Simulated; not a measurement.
# BaEu2RhO5, a composed functional: a self-consistent calculation at fixed positions

Program: an electronic-structure code (development build), plane waves with its own PAW datasets. The cell is a known structure type with other elements put in, at an estimated volume. It was generated, and needn't be a real material.

## Input

Lengths are in Å, energies in eV and positions fractional. Keys for the starting density, mixing and convergence are left out.

```yaml
crystal:
  lattice:
    - [0.0, 5.813086, 0.0]
    - [3.774906, 0.0, 0.0]
    - [1.887453, 2.906543, -5.715531]
  atoms:
    - { symbol: Ba, position: [0.0, 0.0, 0.0] }
    - { symbol: Eu, position: [0.7027, 0.2027, 0.5946] }
    - { symbol: Eu, position: [0.2973, 0.7973, 0.4054] }
    - { symbol: Rh, position: [0.5, 0.5, 0.0] }
    - { symbol: O, position: [0.112, 0.354, 0.292] }
    - { symbol: O, position: [0.596, 0.354, 0.292] }
    - { symbol: O, position: [0.888, 0.646, 0.708] }
    - { symbol: O, position: [0.404, 0.646, 0.708] }
    - { symbol: O, position: [0.5, 0.0, 0.0] }
kpoints:
  mp_grid: { grid: [4, 5, 3], shift: [0.0, 0.5, 0.0] }
magnetization:
  spin_polarized: false
scf:
  occupations: { method: fermi_dirac }
  lower_state_search: "off"
hamiltonian:
  pseudopotentials: { kind: paw }
  xc: { exchange: rpw86, correlation: lda }
total_charge: 1
basis:
  ecutwfc: 420
```

## Result

- Free energy: -33286.0810 eV per cell, -3698.4534 eV per atom (its zero depends on the PAW datasets)
- Energy extrapolated to zero smearing: -33285.7076 eV per cell
- Valence electrons: 90
- k-points at the start of the run: 31
- Spin: not polarised

Electrons near each atom are the smooth valence density's integral over a sphere (radii in Å: Ba 1.40, Eu 1.40, Rh 1.40, O 0.95). The spheres may overlap, only waves up to 11 Å⁻¹ are summed, and the values aren't ionic charges.

| Atom | Electrons |
|---|---|
| Ba 1 | 7.34 |
| Eu 2 | 14.81 |
| Eu 3 | 14.81 |
| Rh 4 | 16.68 |
| O 5 | 5.68 |
| O 6 | 5.68 |
| O 7 | 5.68 |
| O 8 | 5.68 |
| O 9 | 5.91 |

Long-wave Fourier components of the smooth valence density, as its integral over the cell times exp(-iG·r), in electrons:

| h k l | d, Å | Re | Im |
|---|---|---|---|
| 0 0 1 | 5.715 | -1.72 | 0.00 |
| 1 0 0 | 5.182 | -21.7 | 0.00 |
| 1 0 1 | 5.182 | -21.7 | 0.00 |
| 0 1 0 | 3.584 | -8.20 | 0.00 |
| 0 1 1 | 3.584 | -8.20 | 0.00 |
| 1 0 2 | 3.187 | 4.76 | 0.00 |
| 1 0 -1 | 3.187 | 4.76 | 0.00 |
| 1 1 1 | 3.166 | -9.19 | 0.00 |
| 1 -1 0 | 3.166 | -9.19 | 0.00 |
| 2 0 1 | 2.906 | 18.8 | 0.00 |
| 0 0 2 | 2.858 | 9.26 | 0.00 |
| 1 1 0 | 2.769 | 23.1 | 0.00 |
| 1 1 2 | 2.769 | 23.1 | 0.00 |
| 1 -1 1 | 2.769 | 23.1 | 0.00 |

A later search on this cell and these settings reached a state 29 meV per atom lower, so the state above isn't the ground state.
